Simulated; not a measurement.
# Sb3CuHf2As, r2SCANh: a self-consistent calculation at fixed positions

Program: an electronic-structure code (development build), plane waves with its own PAW datasets. The cell is a crystal's, with a point defect. It was generated, and needn't be a real material.

## Input

Lengths are in Å, energies in eV and positions fractional. Keys for the starting density, mixing and convergence are left out.

```yaml
crystal:
  lattice:
    - [4.041024, -0.046593, 0.012655]
    - [-0.046593, 4.074799, 0.037905]
    - [0.027736, 0.083073, 8.842649]
  atoms:
    - { symbol: Sb, position: [0.498042, 0.501272, 0.993713] }
    - { symbol: Cu, position: [0.002873, 0.997302, 0.002497] }
    - { symbol: Hf, position: [0.0111, 0.503111, 0.728503] }
    - { symbol: Hf, position: [0.498324, 0.007461, 0.264148] }
    - { symbol: Sb, position: [0.002855, 0.48707, 0.379663] }
    - { symbol: Sb, position: [0.510064, 0.002462, 0.620745] }
    - { symbol: As, position: [0.637189, 0.128448, 0.863673] }
kpoints:
  mp_grid: { grid: [3, 3, 1], shift: [0, 0, 0] }
magnetization:
  spin_polarized: false
scf:
  occupations: { method: fermi_dirac, width: 0.1387 }
hamiltonian:
  pseudopotentials: { kind: paw }
  xc: r2scanh
basis:
  ecutwfc: 500
```

## Result

The hybrid ran on the mesh above. Its free energy and density were then corrected to a 5×5×2 mesh, by adding the change that an r2SCAN run showed between the two meshes.

- Free energy: -62448.8197 eV per cell, -8921.2600 eV per atom (its zero depends on the PAW datasets)
- Valence electrons: 131
- k-points at the start of the run: 5
- Spin: not polarised

Electrons near each atom are the smooth valence density's integral over a sphere (radii in Å: Sb 1.40, Cu 1.40, Hf 1.40, As 1.40). The spheres may overlap, only waves up to 11 Å⁻¹ are summed, and the values aren't ionic charges.

| Atom | Electrons |
|---|---|
| Sb 1 | 13.73 |
| Cu 2 | 19.02 |
| Hf 3 | 24.05 |
| Hf 4 | 23.73 |
| Sb 5 | 13.21 |
| Sb 6 | 13.44 |
| As 7 | 15.74 |

Long-wave Fourier components of the smooth valence density, as its integral over the cell times exp(-iG·r), in electrons:

| h k l | d, Å | Re | Im |
|---|---|---|---|
| 0 0 1 | 8.841 | 15.8 | 10.8 |
| 0 0 2 | 4.421 | -13.5 | 10.6 |
| 0 1 0 | 4.073 | 13.5 | -9.85 |
| 1 0 0 | 4.040 | -2.12 | 7.40 |
| 0 1 1 | 3.726 | 16.1 | -23.6 |
| 1 0 1 | 3.684 | -6.24 | 23.2 |
| 0 1 -1 | 3.674 | 7.14 | 14.9 |
| 1 0 -1 | 3.666 | 5.72 | -13.1 |
| 0 1 2 | 3.024 | 12.5 | -2.56 |
| 1 0 2 | 2.992 | -0.12 | 2.27 |
| 1 0 -2 | 2.973 | 14.2 | -2.44 |
| 0 1 -2 | 2.968 | -3.62 | 6.07 |
| 0 0 3 | 2.947 | 37.3 | 6.52 |
| 1 -1 0 | 2.902 | -38.0 | 1.37 |

This state isn't known to be the ground state.
